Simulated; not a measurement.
# AsHo, a composed functional: a self-consistent calculation at fixed positions

Program: an electronic-structure code (development build), plane waves with its own PAW datasets. The cell is a known structure type with other elements put in, then strained and with its atoms displaced. It was generated, and needn't be a real material.

## Input

Lengths are in Å, energies in eV and positions fractional. Keys for the starting density, mixing and convergence are left out.

```yaml
crystal:
  lattice:
    - [-0.022379, 2.919113, 2.938122]
    - [2.960646, -0.040978, 2.95672]
    - [2.912557, 2.889623, 0.007111]
  atoms:
    - { symbol: As, position: [0.532139, 0.50185, 0.471565] }
    - { symbol: Ho, position: [0.003359, 0.997404, 0.049769] }
kpoints:
  mp_grid: { grid: [5, 5, 5], shift: [0.0, 0.5, 0.5] }
magnetization:
  spin_polarized: false
scf:
  occupations: { method: fermi_dirac }
  lower_state_search: "off"
hamiltonian:
  pseudopotentials: { kind: paw }
  xc:
    exchange: { pbe: { weight: 1.0, kappa: 0.823, mu: 0.1867 } }
    correlation: lda
basis:
  ecutwfc: 420
```

## Result

- Free energy: -16232.9376 eV per cell, -8116.4688 eV per atom (its zero depends on the PAW datasets)
- Energy extrapolated to zero smearing: -16232.6069 eV per cell
- Valence electrons: 36
- k-points at the start of the run: 63
- Spin: not polarised

Electrons near each atom are the smooth valence density's integral over a sphere (radii in Å: As 1.40, Ho 1.40). The spheres may overlap, only waves up to 11 Å⁻¹ are summed, and the values aren't ionic charges.

| Atom | Electrons |
|---|---|
| As 1 | 14.24 |
| Ho 2 | 18.95 |

Long-wave Fourier components of the smooth valence density, as its integral over the cell times exp(-iG·r), in electrons:

| h k l | d, Å | Re | Im |
|---|---|---|---|
| 0 1 0 | 3.435 | 3.72 | 0.37 |
| 1 0 0 | 3.406 | 3.92 | 1.90 |
| 1 1 1 | 3.371 | 2.96 | -4.20 |
| 0 0 1 | 3.361 | 3.14 | -6.46 |
| 0 1 1 | 2.947 | 22.7 | -2.23 |
| 1 1 0 | 2.944 | 23.2 | -2.20 |
| 1 0 1 | 2.924 | 22.6 | -4.59 |
| 1 -1 0 | 2.101 | 17.3 | -1.78 |
| 1 2 1 | 2.092 | 16.9 | -3.29 |
| 0 1 -1 | 2.079 | 16.6 | 1.78 |
| 1 0 -1 | 2.074 | 16.3 | 0.08 |
| 2 1 1 | 2.071 | 16.4 | -4.99 |
| 1 1 2 | 2.051 | 15.1 | -4.67 |
| 0 2 1 | 1.792 | 1.66 | -3.22 |

This state isn't known to be the ground state.
